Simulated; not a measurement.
# Li, a composed functional: a self-consistent calculation at fixed positions

Program: an electronic-structure code (development build), plane waves with its own PAW datasets. The system is an isolated atom, molecule or cluster in a periodic box.

## Input

Lengths are in Å, energies in eV and positions fractional. Keys for the starting density, mixing and convergence are left out.

```yaml
crystal:
  lattice:
    - [10.06641, 0.0, 0.0]
    - [0.0, 11.708295, 0.0]
    - [0.0, 0.0, 10.931068]
  atoms:
    - { symbol: Li, position: [0.721586, 0.95437, 0.140407] }
kpoints:
  mp_grid: { grid: [1, 1, 1], shift: [0.0, 0.0, 0.0] }
magnetization:
  spin_polarized: false
scf:
  occupations: { method: fermi_dirac, width: 0.0214 }
  lower_state_search: "off"
hamiltonian:
  pseudopotentials: { kind: paw }
  xc:
    exchange: { pbe: { weight: 1.0, kappa: 0.6, mu: 0.1698 } }
    correlation: lda
basis:
  ecutwfc: 420
```

## Result

- Free energy: -204.2556 eV per cell, -204.2556 eV per atom (its zero depends on the PAW datasets)
- Energy extrapolated to zero smearing: -204.2408 eV per cell
- Valence electrons: 3
- k-points at the start of the run: 1
- Spin: not polarised

Electrons near each atom are the smooth valence density's integral over a sphere (radii in Å: Li 1.40). The spheres may overlap, only waves up to 11 Å⁻¹ are summed, and the values aren't ionic charges.

| Atom | Electrons |
|---|---|
| Li 1 | 2.22 |

Long-wave Fourier components of the smooth valence density, as its integral over the cell times exp(-iG·r), in electrons:

| h k l | d, Å | Re | Im |
|---|---|---|---|
| 0 1 0 | 11.708 | 2.66 | 0.78 |
| 0 0 1 | 10.931 | 1.74 | -2.11 |
| 1 0 0 | 10.066 | -0.48 | 2.65 |
| 0 1 1 | 7.990 | 2.12 | -1.44 |
| 0 1 -1 | 7.990 | 1.00 | 2.36 |
| 1 1 0 | 7.633 | -1.14 | 2.26 |
| 1 -1 0 | 7.633 | 0.27 | 2.52 |
| 1 0 1 | 7.405 | 1.62 | 1.91 |
| 1 0 -1 | 7.405 | -2.19 | 1.22 |
| 1 1 1 | 6.258 | 0.96 | 2.18 |
| 1 1 -1 | 6.258 | -2.32 | 0.53 |
| 1 -1 1 | 6.258 | 1.99 | 1.31 |
| 1 -1 -1 | 6.258 | -1.67 | 1.70 |
| 0 2 0 | 5.854 | 1.96 | 1.27 |

This state isn't known to be the ground state.
